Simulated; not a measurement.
# Cl8Ag2Na2, a composed functional: a self-consistent calculation at fixed positions

Program: an electronic-structure code (development build), plane waves with its own PAW datasets. The cell is a known structure type with other elements put in, at an estimated volume. It was generated, and needn't be a real material.

## Input

Lengths are in Å, energies in eV and positions fractional. Keys for the starting density, mixing and convergence are left out.

```yaml
crystal:
  lattice:
    - [0.0, 6.653049, 0.0]
    - [6.653049, 0.0, 0.0]
    - [3.326525, 3.326525, -6.340812]
  atoms:
    - { symbol: Cl, position: [0.798, 0.298, 0.746] }
    - { symbol: Cl, position: [0.298, 0.456, 0.746] }
    - { symbol: Cl, position: [0.456, 0.956, 0.746] }
    - { symbol: Cl, position: [0.956, 0.798, 0.746] }
    - { symbol: Cl, position: [0.702, 0.544, 0.254] }
    - { symbol: Cl, position: [0.202, 0.702, 0.254] }
    - { symbol: Cl, position: [0.044, 0.202, 0.254] }
    - { symbol: Cl, position: [0.544, 0.044, 0.254] }
    - { symbol: Ag, position: [0.5, 0.0, 0.0] }
    - { symbol: Ag, position: [0.0, 0.5, 0.0] }
    - { symbol: Na, position: [0.25, 0.25, 0.5] }
    - { symbol: Na, position: [0.75, 0.75, 0.5] }
kpoints:
  mp_grid: { grid: [3, 3, 3], shift: [0.0, 0.0, 0.0] }
magnetization:
  spin_polarized: false
scf:
  occupations: { method: cold, width: 0.2758 }
  lower_state_search: "off"
hamiltonian:
  pseudopotentials: { kind: paw }
  xc: { exchange: { slater: 0.2, b88: 0.8 }, correlation: pbe }
basis:
  ecutwfc: 420
```

## Result

- Free energy: -26682.4789 eV per cell, -2223.5399 eV per atom (its zero depends on the PAW datasets)
- Energy extrapolated to zero smearing: -26682.4789 eV per cell
- Valence electrons: 112
- k-points at the start of the run: 6
- Spin: not polarised

Electrons near each atom are the smooth valence density's integral over a sphere (radii in Å: Cl 1.28, Ag 1.40, Na 1.40). The spheres may overlap, only waves up to 11 Å⁻¹ are summed, and the values aren't ionic charges.

| Atom | Electrons |
|---|---|
| Cl 1 | 6.21 |
| Cl 2 | 6.21 |
| Cl 3 | 6.21 |
| Cl 4 | 6.21 |
| Cl 5 | 6.21 |
| Cl 6 | 6.21 |
| Cl 7 | 6.21 |
| Cl 8 | 6.21 |
| Ag 9 | 18.32 |
| Ag 10 | 18.32 |
| Na 11 | 8.21 |
| Na 12 | 8.21 |

Long-wave Fourier components of the smooth valence density, as its integral over the cell times exp(-iG·r), in electrons:

| h k l | d, Å | Re | Im |
|---|---|---|---|
| 0 0 1 | 6.341 | 16.6 | 0.00 |
| 1 -1 0 | 4.704 | -25.7 | 0.00 |
| 1 1 1 | 4.704 | -25.7 | 0.00 |
| 1 1 2 | 3.778 | -42.6 | 0.00 |
| 1 -1 -1 | 3.778 | -42.6 | 0.00 |
| 1 1 0 | 3.778 | -42.6 | 0.00 |
| 1 -1 1 | 3.778 | -42.6 | 0.00 |
| 0 2 1 | 3.326 | 23.2 | 0.00 |
| 2 0 1 | 3.326 | 23.2 | 0.00 |
| 0 0 2 | 3.170 | 9.36 | 0.00 |
| 0 2 0 | 2.946 | 11.5 | 0.00 |
| 0 2 2 | 2.946 | 11.5 | 0.00 |
| 2 0 0 | 2.946 | 11.5 | 0.00 |
| 2 0 2 | 2.946 | 11.5 | 0.00 |

This state isn't known to be the ground state.
